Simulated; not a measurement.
# C6N8, r2SCAN: a self-consistent calculation at fixed positions

Program: an electronic-structure code (development build), plane waves with its own PAW datasets. The cell is a slab in vacuum. It was generated, and needn't be a real material.

## Input

Lengths are in Å, energies in eV and positions fractional. Keys for the starting density, mixing and convergence are left out.

```yaml
crystal:
  lattice:
    - [4.893557, 0.0, 0.0]
    - [2.404507, -4.230151, 0.0]
    - [0.0, 0.0, 13.199569]
  atoms:
    - { symbol: C, position: [0.861301, 0.860417, 0.21577] }
    - { symbol: C, position: [0.342409, 0.878774, 0.201705] }
    - { symbol: C, position: [0.823305, 0.379716, 0.215672] }
    - { symbol: C, position: [0.674988, 0.696397, 0.040506] }
    - { symbol: "N", position: [0.52864, 0.524558, 0.126795] }
    - { symbol: "N", position: [0.683938, 0.159165, 0.281968] }
    - { symbol: "N", position: [0.560604, 0.003024, 0.132921] }
    - { symbol: "N", position: [0.996254, 0.027347, 0.136388] }
    - { symbol: "N", position: [0.017858, 0.506777, 0.138452] }
    - { symbol: "N", position: [0.132047, 0.203519, 0.278052] }
    - { symbol: "N", position: [0.661226, 0.692287, 0.274861] }
    - { symbol: "N", position: [0.185235, 0.683832, 0.276914] }
    - { symbol: C, position: [0.027489, 0.015026, 0.012594] }
    - { symbol: C, position: [0.331819, 0.400908, 0.09871] }
kpoints:
  mp_grid: { grid: [4, 4, 1], shift: [0.0, 0.0, 0.0] }
magnetization:
  spin_polarized: false
scf:
  occupations: { method: fermi_dirac, width: 0.0795 }
  lower_state_search: "off"
hamiltonian:
  pseudopotentials: { kind: paw }
  xc: r2scan
basis:
  ecutwfc: 500
```

## Result

- Free energy: -4549.6585 eV per cell, -324.9756 eV per atom (its zero depends on the PAW datasets)
- Energy extrapolated to zero smearing: -4549.5989 eV per cell
- Valence electrons: 64
- k-points at the start of the run: 10
- Spin: not polarised

Electrons near each atom are the smooth valence density's integral over a sphere (radii in Å: C 1.06, N 1.02). The spheres may overlap, only waves up to 11 Å⁻¹ are summed, and the values aren't ionic charges.

| Atom | Electrons |
|---|---|
| C 1 | 4.36 |
| C 2 | 3.98 |
| C 3 | 4.31 |
| C 4 | 3.27 |
| N 5 | 5.19 |
| N 6 | 4.67 |
| N 7 | 4.91 |
| N 8 | 5.02 |
| N 9 | 5.06 |
| N 10 | 4.69 |
| N 11 | 4.92 |
| N 12 | 4.60 |
| C 13 | 3.15 |
| C 14 | 4.23 |

Long-wave Fourier components of the smooth valence density, as its integral over the cell times exp(-iG·r), in electrons:

| h k l | d, Å | Re | Im |
|---|---|---|---|
| 0 0 1 | 13.200 | 23.0 | -48.4 |
| 0 0 2 | 6.600 | -20.5 | -21.8 |
| 0 0 3 | 4.400 | -6.47 | 5.42 |
| 1 0 0 | 4.254 | 2.50 | 4.23 |
| 0 1 0 | 4.230 | 1.63 | 3.21 |
| 1 1 0 | 4.218 | 1.82 | -2.83 |
| 1 0 1 | 4.049 | 3.64 | -0.14 |
| 1 0 -1 | 4.049 | -2.68 | 2.99 |
| 0 1 1 | 4.028 | 2.29 | 1.18 |
| 0 1 -1 | 4.028 | -1.59 | 2.45 |
| 1 1 1 | 4.018 | -0.78 | -1.91 |
| 1 1 -1 | 4.018 | 2.38 | -0.52 |
| 1 0 2 | 3.576 | -0.49 | -0.77 |
| 1 0 -2 | 3.576 | -2.44 | -2.51 |

This state isn't known to be the ground state.
